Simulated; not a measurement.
# Y2Pd4Sn2, a composed functional: a self-consistent calculation at fixed positions

Program: an electronic-structure code (development build), plane waves with its own PAW datasets. The cell is strained, with displaced atoms. It was generated, and needn't be a real material.

## Input

Lengths are in Å, energies in eV and positions fractional. Keys for the starting density, mixing and convergence are left out.

```yaml
crystal:
  lattice:
    - [-3.321212, 6.922892, 3.30069]
    - [3.353652, 0.001292, 3.330547]
    - [3.281056, 3.404424, 0.073888]
  atoms:
    - { symbol: "Y", position: [0.269944, 0.737775, 0.488628] }
    - { symbol: "Y", position: [0.773651, 0.251573, 0.508612] }
    - { symbol: Pd, position: [0.109787, 0.386456, 0.232614] }
    - { symbol: Pd, position: [0.59511, 0.857885, 0.349878] }
    - { symbol: Pd, position: [0.372844, 0.060158, 0.735348] }
    - { symbol: Pd, position: [0.918869, 0.653539, 0.698511] }
    - { symbol: Sn, position: [0.022758, 0.018653, 0.983365] }
    - { symbol: Sn, position: [0.506721, 0.457529, 0.03474] }
kpoints:
  mp_grid: { grid: [3, 5, 5], shift: [0.5, 0.0, 0.5] }
magnetization:
  spin_polarized: false
scf:
  occupations: { method: fermi_dirac, width: 0.0111 }
  lower_state_search: "off"
hamiltonian:
  pseudopotentials: { kind: paw }
  xc: { exchange: r2scan, correlation: pbesol }
basis:
  ecutwfc: 500
```

## Result

- Free energy: -47810.5573 eV per cell, -5976.3197 eV per atom (its zero depends on the PAW datasets)
- Energy extrapolated to zero smearing: -47810.5565 eV per cell
- Valence electrons: 122
- k-points at the start of the run: 38
- Spin: not polarised

Electrons near each atom are the smooth valence density's integral over a sphere (radii in Å: Y 1.40, Pd 1.40, Sn 1.40). The spheres may overlap, only waves up to 11 Å⁻¹ are summed, and the values aren't ionic charges.

| Atom | Electrons |
|---|---|
| Y 1 | 9.15 |
| Y 2 | 8.95 |
| Pd 3 | 17.50 |
| Pd 4 | 17.54 |
| Pd 5 | 17.55 |
| Pd 6 | 17.46 |
| Sn 7 | 12.42 |
| Sn 8 | 12.41 |

Long-wave Fourier components of the smooth valence density, as the integral over the cell of the density times exp(-iG·r), in electrons:

| h k l | d, Å | Re | Im |
|---|---|---|---|
| 1 0 0 | 7.730 | 2.12 | -6.40 |
| 1 0 1 | 4.058 | 5.38 | -3.99 |
| 0 1 1 | 4.018 | -9.60 | -2.39 |
| 0 1 0 | 3.996 | 2.92 | 4.31 |
| 1 1 1 | 3.894 | 13.9 | 0.84 |
| 1 -1 0 | 3.892 | -4.11 | -0.07 |
| 2 0 0 | 3.865 | 20.9 | -0.77 |
| 0 0 1 | 3.779 | -6.19 | 0.72 |
| 2 0 1 | 3.432 | -20.9 | -6.82 |
| 1 -1 -1 | 3.308 | -15.7 | -1.95 |
| 1 1 0 | 3.285 | -18.6 | -5.08 |
| 2 -1 0 | 3.117 | 0.74 | 1.50 |
| 2 1 1 | 3.109 | -12.2 | -6.93 |
| 1 0 -1 | 2.977 | 3.68 | -9.55 |

This state isn't known to be the ground state.
